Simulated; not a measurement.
# Ga4Au4Ca4, a composed functional: a self-consistent calculation at fixed positions

Program: an electronic-structure code (development build), plane waves with its own PAW datasets. The cell is strained, with displaced atoms. It was generated, and needn't be a real material.

## Input

Lengths are in Å, energies in eV and positions fractional. Keys for the starting density, mixing and convergence are left out.

```yaml
crystal:
  lattice:
    - [7.251772, -0.174975, -0.035323]
    - [-0.109137, 4.795676, 0.065691]
    - [-0.037511, 0.111842, 7.403534]
  atoms:
    - { symbol: Ga, position: [0.14309, 0.211229, 0.121142] }
    - { symbol: Ga, position: [0.31215, 0.729095, 0.623387] }
    - { symbol: Ga, position: [0.714921, 0.266441, 0.438508] }
    - { symbol: Ga, position: [0.811806, 0.738737, 0.901723] }
    - { symbol: Au, position: [0.290366, 0.195337, 0.411453] }
    - { symbol: Au, position: [0.176015, 0.740527, 0.917255] }
    - { symbol: Au, position: [0.778571, 0.259549, 0.130552] }
    - { symbol: Au, position: [0.71505, 0.683563, 0.570154] }
    - { symbol: Ca, position: [0.984604, 0.219766, 0.677149] }
    - { symbol: Ca, position: [0.523536, 0.713978, 0.254115] }
    - { symbol: Ca, position: [0.501122, 0.217797, 0.785197] }
    - { symbol: Ca, position: [0.990118, 0.865139, 0.30611] }
kpoints:
  mp_grid: { grid: [3, 4, 3], shift: [0.0, 0.5, 0.5] }
magnetization:
  spin_polarized: false
scf:
  occupations: { method: fermi_dirac }
  lower_state_search: "off"
hamiltonian:
  pseudopotentials: { kind: paw }
  xc: { exchange: r2scan, correlation: pbe }
basis:
  ecutwfc: 500
```

## Result

- Free energy: -75096.4120 eV per cell, -6258.0343 eV per atom (its zero depends on the PAW datasets)
- Energy extrapolated to zero smearing: -75096.3284 eV per cell
- Valence electrons: 168
- k-points at the start of the run: 18
- Spin: not polarised

Electrons near each atom are the smooth valence density's integral over a sphere (radii in Å: Ga 1.40, Au 1.40, Ca 1.40). The spheres may overlap, only waves up to 11 Å⁻¹ are summed, and the values aren't ionic charges.

| Atom | Electrons |
|---|---|
| Ga 1 | 12.19 |
| Ga 2 | 12.11 |
| Ga 3 | 12.64 |
| Ga 4 | 12.01 |
| Au 5 | 18.01 |
| Au 6 | 17.93 |
| Au 7 | 18.01 |
| Au 8 | 18.15 |
| Ca 9 | 8.50 |
| Ca 10 | 8.48 |
| Ca 11 | 8.41 |
| Ca 12 | 8.70 |

Long-wave Fourier components of the smooth valence density, as its integral over the cell times exp(-iG·r), in electrons:

| h k l | d, Å | Re | Im |
|---|---|---|---|
| 0 0 1 | 7.401 | -10.0 | -3.90 |
| 1 0 0 | 7.246 | 7.67 | 6.81 |
| 1 0 -1 | 5.201 | 17.1 | -1.20 |
| 1 0 1 | 5.154 | 25.0 | -6.39 |
| 0 1 0 | 4.790 | 2.67 | -1.95 |
| 1 -1 0 | 4.085 | 5.06 | -11.7 |
| 0 1 1 | 4.075 | -29.4 | -2.60 |
| 0 1 -1 | 3.970 | 31.5 | 13.0 |
| 1 1 0 | 3.913 | 10.1 | -13.6 |
| 0 0 2 | 3.700 | 10.6 | -1.50 |
| 2 0 0 | 3.623 | -45.2 | -5.20 |
| 1 -1 -1 | 3.621 | -18.6 | 8.93 |
| 1 -1 1 | 3.533 | -10.8 | -6.21 |
| 1 1 1 | 3.486 | -0.69 | 8.50 |

This state isn't known to be the ground state.
